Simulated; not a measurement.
# CeF2H, a composed functional: a self-consistent calculation at fixed positions

Program: an electronic-structure code (development build), plane waves with its own PAW datasets. The cell is a known structure type with other elements put in, then strained and with its atoms displaced. It was generated, and needn't be a real material.

## Input

Lengths are in Å, energies in eV and positions fractional. Keys for the starting density, mixing and convergence are left out.

```yaml
crystal:
  lattice:
    - [-0.025951, -1.872246, 3.219025]
    - [1.211643, -1.60874, -3.335426]
    - [5.352164, 0.078705, 0.004318]
  atoms:
    - { symbol: Ce, position: [0.995879, 0.983002, 0.00738] }
    - { symbol: F, position: [0.581716, 0.161905, 0.238081] }
    - { symbol: F, position: [0.40115, 0.839836, 0.762308] }
    - { symbol: H, position: [0.51102, 0.978243, 0.511879] }
kpoints:
  mp_grid: { grid: [6, 6, 4], shift: [0.0, 0.0, 0.5] }
magnetization:
  spin_polarized: false
scf:
  occupations: { method: fermi_dirac, width: 0.02 }
  lower_state_search: "off"
hamiltonian:
  pseudopotentials: { kind: paw }
  xc: { exchange: { slater: 0.59, rpw86: 0.41 }, correlation: pbesol }
basis:
  ecutwfc: 420
```

## Result

- Free energy: -8079.7567 eV per cell, -2019.9392 eV per atom (its zero depends on the PAW datasets)
- Energy extrapolated to zero smearing: -8079.7508 eV per cell
- Valence electrons: 27
- k-points at the start of the run: 72
- Spin: not polarised

Electrons near each atom are the smooth valence density's integral over a sphere (radii in Å: Ce 1.40, F 0.96, H 0.66). The spheres may overlap, only waves up to 11 Å⁻¹ are summed, and the values aren't ionic charges.

| Atom | Electrons |
|---|---|
| Ce 1 | 9.41 |
| F 2 | 6.71 |
| F 3 | 6.72 |
| H 4 | 0.55 |

Long-wave Fourier components of the smooth valence density, as its integral over the cell times exp(-iG·r), in electrons:

| h k l | d, Å | Re | Im |
|---|---|---|---|
| 0 0 1 | 5.011 | 8.42 | -0.34 |
| 1 -1 0 | 3.280 | -5.33 | -0.91 |
| 0 1 1 | 3.169 | -4.38 | 0.34 |
| 1 0 0 | 3.093 | -4.89 | -0.35 |
| 0 1 0 | 3.083 | 11.0 | 0.53 |
| 1 -1 -1 | 2.999 | 8.89 | 0.01 |
| 1 0 1 | 2.881 | 9.63 | 0.12 |
| 1 -1 1 | 2.545 | -1.01 | -0.80 |
| 0 0 2 | 2.506 | -5.94 | -0.35 |
| 1 0 -1 | 2.438 | -2.18 | -0.09 |
| 0 1 2 | 2.401 | -2.75 | 0.10 |
| 0 1 -1 | 2.291 | 10.3 | 0.30 |
| 1 -1 -2 | 2.187 | 10.3 | 0.54 |
| 1 0 2 | 2.151 | 9.63 | 0.32 |

This state isn't known to be the ground state.
